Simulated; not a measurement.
# Lu4Zn4, a composed functional: a self-consistent calculation at fixed positions

Program: an electronic-structure code (development build), plane waves with its own PAW datasets. The cell is a crystal's, with a point defect. It was generated, and needn't be a real material.

## Input

Lengths are in Å, energies in eV and positions fractional. Keys for the starting density, mixing and convergence are left out.

```yaml
crystal:
  lattice:
    - [7.149086, -0.018925, 0.096277]
    - [-0.018925, 6.894507, 0.169288]
    - [0.048138, 0.084644, 3.540481]
  atoms:
    - { symbol: Lu, position: [0.013336, 0.996734, 0.985938] }
    - { symbol: Lu, position: [0.004116, 0.510997, 0.029227] }
    - { symbol: Lu, position: [0.506903, 0.022694, 0.990911] }
    - { symbol: Zn, position: [0.518803, 0.489207, 0.006864] }
    - { symbol: Zn, position: [0.233943, 0.246761, 0.502102] }
    - { symbol: Zn, position: [0.253035, 0.758979, 0.52531] }
    - { symbol: Zn, position: [0.728173, 0.239084, 0.477887] }
    - { symbol: Lu, position: [0.750771, 0.719408, 0.506888] }
kpoints:
  mp_grid: { grid: [3, 3, 5], shift: [0.0, 0.0, 0.5] }
magnetization:
  spin_polarized: false
scf:
  occupations: { method: methfessel_paxton, width: 0.0706 }
  lower_state_search: "off"
hamiltonian:
  pseudopotentials: { kind: paw }
  xc: { exchange: r2scan, correlation: pbesol }
basis:
  ecutwfc: 500
```

## Result

- Free energy: -72343.6555 eV per cell, -9042.9569 eV per atom (its zero depends on the PAW datasets)
- Energy extrapolated to zero smearing: -72343.6550 eV per cell
- Valence electrons: 148
- k-points at the start of the run: 23
- Spin: not polarised

Electrons near each atom are the smooth valence density's integral over a sphere (radii in Å: Lu 1.40, Zn 1.40). The spheres may overlap, only waves up to 11 Å⁻¹ are summed, and the values aren't ionic charges.

| Atom | Electrons |
|---|---|
| Lu 1 | 22.90 |
| Lu 2 | 22.93 |
| Lu 3 | 22.87 |
| Zn 4 | 11.10 |
| Zn 5 | 11.25 |
| Zn 6 | 11.21 |
| Zn 7 | 11.26 |
| Lu 8 | 23.03 |

Long-wave Fourier components of the smooth valence density, as its integral over the cell times exp(-iG·r), in electrons:

| h k l | d, Å | Re | Im |
|---|---|---|---|
| 1 0 0 | 7.147 | 11.4 | 11.7 |
| 0 1 0 | 6.888 | 8.88 | 9.50 |
| 1 -1 0 | 4.976 | -0.57 | -11.6 |
| 1 1 0 | 4.944 | -21.3 | 0.25 |
| 2 0 0 | 3.574 | 18.9 | -11.7 |
| 0 0 1 | 3.536 | 18.7 | 0.05 |
| 0 2 0 | 3.444 | 19.1 | -13.3 |
| 0 1 1 | 3.210 | 8.30 | -4.01 |
| 1 0 1 | 3.204 | 11.1 | -11.2 |
| 2 -1 0 | 3.180 | 15.8 | 8.92 |
| 2 1 0 | 3.164 | 5.92 | -12.4 |
| 1 0 -1 | 3.136 | 6.99 | -6.84 |
| 1 -2 0 | 3.111 | 1.33 | -9.88 |
| 1 2 0 | 3.095 | 18.2 | -5.49 |

This state isn't known to be the ground state.
